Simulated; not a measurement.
# SeBi2OAl, PBE: a self-consistent calculation at fixed positions

Program: an electronic-structure code (development build), plane waves with its own PAW datasets. The cell is a crystal's, with a point defect. It was generated, and needn't be a real material.

## Input

Lengths are in Å, energies in eV and positions fractional. Keys for the starting density, mixing and convergence are left out.

```yaml
crystal:
  lattice:
    - [-0.011071, 4.091574, -0.083919]
    - [3.965905, -0.011071, -0.001532]
    - [1.979822, 2.171953, -6.28663]
  atoms:
    - { symbol: Se, position: [0.994417, 0.014379, 0.019473] }
    - { symbol: Bi, position: [0.337112, 0.374965, 0.290348] }
    - { symbol: Bi, position: [0.623013, 0.672908, 0.708537] }
    - { symbol: O, position: [0.486689, 0.995975, 0.978815] }
    - { symbol: Al, position: [0.022264, 0.520592, 0.997962] }
kpoints:
  mp_grid: { grid: [5, 5, 3], shift: [0.5, 0.5, 0.5] }
magnetization:
  spin_polarized: false
scf:
  occupations: { method: gaussian, width: 0.0999 }
hamiltonian:
  pseudopotentials: { kind: paw }
  xc: pbe
basis:
  ecutwfc: 420
```

## Result

- Free energy: -31359.8828 eV per cell, -6271.9766 eV per atom (its zero depends on the PAW datasets)
- Energy extrapolated to zero smearing: -31359.8773 eV per cell
- Valence electrons: 55
- k-points at the start of the run: 38
- Spin: not polarised

Electrons near each atom are the smooth valence density's integral over a sphere (radii in Å: Se 1.40, Bi 1.40, O 0.95, Al 1.40). The spheres may overlap, only waves up to 11 Å⁻¹ are summed, and the values aren't ionic charges.

| Atom | Electrons |
|---|---|
| Se 1 | 15.79 |
| Bi 2 | 12.83 |
| Bi 3 | 12.82 |
| O 4 | 5.63 |
| Al 5 | 3.65 |

Long-wave Fourier components of the smooth valence density, as its integral over the cell times exp(-iG·r), in electrons:

| h k l | d, Å | Re | Im |
|---|---|---|---|
| 0 0 1 | 6.240 | 15.5 | -1.03 |
| 1 0 1 | 3.934 | -3.04 | -3.81 |
| 1 0 0 | 3.839 | -3.49 | -1.68 |
| 0 1 1 | 3.781 | 3.64 | 0.09 |
| 0 1 0 | 3.779 | 4.61 | 0.86 |
| 0 0 2 | 3.120 | 1.49 | -1.55 |
| 1 0 2 | 2.979 | 21.2 | -1.96 |
| 0 1 2 | 2.872 | 27.2 | -4.17 |
| 0 1 -1 | 2.869 | 28.1 | -2.25 |
| 1 0 -1 | 2.857 | 19.9 | 3.42 |
| 1 -1 0 | 2.855 | 20.1 | 5.18 |
| 1 1 1 | 2.839 | 20.6 | -3.06 |
| 1 -1 1 | 2.624 | 2.00 | -1.79 |
| 1 1 2 | 2.613 | 2.18 | -4.20 |

This state isn't known to be the ground state.
